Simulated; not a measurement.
# Rh4O8V2, a composed functional: a self-consistent calculation at fixed positions

Program: an electronic-structure code (development build), plane waves with its own PAW datasets. The cell is a known structure type with other elements put in, at an estimated volume. It was generated, and needn't be a real material.

## Input

Lengths are in Å, energies in eV and positions fractional. Keys for the starting density, mixing and convergence are left out.

```yaml
crystal:
  lattice:
    - [0.0, 4.22949954, 4.22949954]
    - [4.22949954, 0.0, 4.22949954]
    - [4.22949954, 4.22949954, 0.0]
  atoms:
    - { symbol: Rh, position: [0.625, 0.625, 0.625] }
    - { symbol: Rh, position: [0.125, 0.625, 0.625] }
    - { symbol: Rh, position: [0.625, 0.625, 0.125] }
    - { symbol: Rh, position: [0.625, 0.125, 0.625] }
    - { symbol: O, position: [0.38, 0.38, 0.38] }
    - { symbol: O, position: [0.39, 0.87, 0.87] }
    - { symbol: O, position: [0.38, 0.38, 0.86] }
    - { symbol: O, position: [0.87, 0.39, 0.87] }
    - { symbol: O, position: [0.86, 0.38, 0.38] }
    - { symbol: O, position: [0.87, 0.87, 0.87] }
    - { symbol: O, position: [0.38, 0.86, 0.38] }
    - { symbol: O, position: [0.87, 0.87, 0.39] }
    - { symbol: V, position: [0.0, 0.0, 0.0] }
    - { symbol: V, position: [0.25, 0.25, 0.25] }
kpoints:
  mp_grid: { grid: [4, 4, 4], shift: [0.0, 0.0, 0.0] }
magnetization:
  spin_polarized: false
scf:
  occupations: { method: gaussian, width: 0.0484 }
  lower_state_search: "off"
hamiltonian:
  pseudopotentials: { kind: paw }
  xc:
    exchange: { pbe: { weight: 1.0, kappa: 1.067, mu: 0.1128 } }
    correlation: pbe
basis:
  ecutwfc: 420
```

## Result

- Free energy: -35512.3042 eV per cell, -2536.5932 eV per atom (its zero depends on the PAW datasets)
- Energy extrapolated to zero smearing: -35512.2986 eV per cell
- Valence electrons: 142
- k-points at the start of the run: 8
- Spin: not polarised

Electrons near each atom are the smooth valence density's integral over a sphere (radii in Å: Rh 1.40, O 0.95, V 1.40). The spheres may overlap, only waves up to 11 Å⁻¹ are summed, and the values aren't ionic charges.

| Atom | Electrons |
|---|---|
| Rh 1 | 16.64 |
| Rh 2 | 16.64 |
| Rh 3 | 16.64 |
| Rh 4 | 16.64 |
| O 5 | 5.69 |
| O 6 | 5.69 |
| O 7 | 5.69 |
| O 8 | 5.69 |
| O 9 | 5.69 |
| O 10 | 5.69 |
| O 11 | 5.69 |
| O 12 | 5.69 |
| V 13 | 12.96 |
| V 14 | 12.96 |

Long-wave Fourier components of the smooth valence density, as its integral over the cell times exp(-iG·r), in electrons:

| h k l | d, Å | Re | Im |
|---|---|---|---|
| 0 0 1 | 4.884 | -10.6 | 10.6 |
| 0 1 0 | 4.884 | -10.6 | 10.6 |
| 1 0 0 | 4.884 | -10.6 | 10.6 |
| 1 1 1 | 4.884 | -10.6 | -10.6 |
| 0 1 -1 | 2.991 | 16.6 | 0.00 |
| 1 0 -1 | 2.991 | 16.6 | 0.00 |
| 1 1 2 | 2.991 | 16.6 | 0.00 |
| 1 2 1 | 2.991 | 16.6 | 0.00 |
| 1 -1 0 | 2.991 | 16.6 | 0.00 |
| 2 1 1 | 2.991 | 16.6 | 0.00 |
| 0 1 2 | 2.550 | 20.0 | 20.0 |
| 0 2 1 | 2.550 | 20.0 | 20.0 |
| 1 0 2 | 2.550 | 20.0 | 20.0 |
| 1 1 -1 | 2.550 | 20.0 | -20.0 |

This state isn't known to be the ground state.
